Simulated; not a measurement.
# HoNi5, PBE: a self-consistent calculation at fixed positions

Program: an electronic-structure code (development build), plane waves with its own PAW datasets. The cell is strained, with displaced atoms. It was generated, and needn't be a real material.

## Input

Lengths are in Å, energies in eV and positions fractional. Keys for the starting density, mixing and convergence are left out.

```yaml
crystal:
  lattice:
    - [2.308403, 4.208276, 0.029067]
    - [-2.414624, 4.269603, 0.005797]
    - [0.018884, 0.016334, 3.937197]
  atoms:
    - { symbol: Ho, position: [0.000562, 0.023725, 0.968387] }
    - { symbol: Ni, position: [0.336137, 0.327615, 0.006029] }
    - { symbol: Ni, position: [0.6403, 0.65525, 0.009187] }
    - { symbol: Ni, position: [0.480306, 0.507505, 0.478168] }
    - { symbol: Ni, position: [0.511672, 0.016211, 0.511042] }
    - { symbol: Ni, position: [0.009013, 0.539625, 0.454589] }
kpoints:
  mp_grid: { grid: [5, 4, 5], shift: [0.5, 0.0, 0.0] }
magnetization:
  spin_polarized: false
scf:
  occupations: { method: fermi_dirac }
  lower_state_search: "off"
hamiltonian:
  pseudopotentials: { kind: paw }
  xc: pbe
basis:
  ecutwfc: 420
```

## Result

- Free energy: -40516.3513 eV per cell, -6752.7252 eV per atom (its zero depends on the PAW datasets)
- Energy extrapolated to zero smearing: -40515.8701 eV per cell
- Valence electrons: 111
- k-points at the start of the run: 51
- Spin: not polarised

Electrons near each atom are the smooth valence density's integral over a sphere (radii in Å: Ho 1.40, Ni 1.38). The spheres may overlap, only waves up to 11 Å⁻¹ are summed, and the values aren't ionic charges.

| Atom | Electrons |
|---|---|
| Ho 1 | 19.12 |
| Ni 2 | 18.07 |
| Ni 3 | 17.93 |
| Ni 4 | 18.09 |
| Ni 5 | 17.95 |
| Ni 6 | 18.07 |

Long-wave Fourier components of the smooth valence density, as its integral over the cell times exp(-iG·r), in electrons:

| h k l | d, Å | Re | Im |
|---|---|---|---|
| 1 1 0 | 4.238 | -10.7 | 4.47 |
| 0 1 0 | 4.170 | -14.8 | -0.32 |
| 1 0 0 | 4.081 | -16.7 | -3.00 |
| 0 0 1 | 3.937 | 1.22 | -3.61 |
| 1 1 1 | 2.897 | 15.5 | -6.63 |
| 1 1 -1 | 2.872 | 13.1 | -14.4 |
| 0 1 -1 | 2.869 | 9.71 | -14.7 |
| 0 1 1 | 2.856 | 13.0 | 4.53 |
| 1 0 1 | 2.851 | 10.8 | 0.68 |
| 1 0 -1 | 2.816 | 11.3 | -0.28 |
| 1 2 0 | 2.452 | 21.2 | -2.50 |
| 2 1 0 | 2.397 | 22.8 | 1.87 |
| 1 -1 0 | 2.361 | 22.8 | 1.51 |
| 2 2 0 | 2.119 | 25.2 | -15.1 |

This state isn't known to be the ground state.
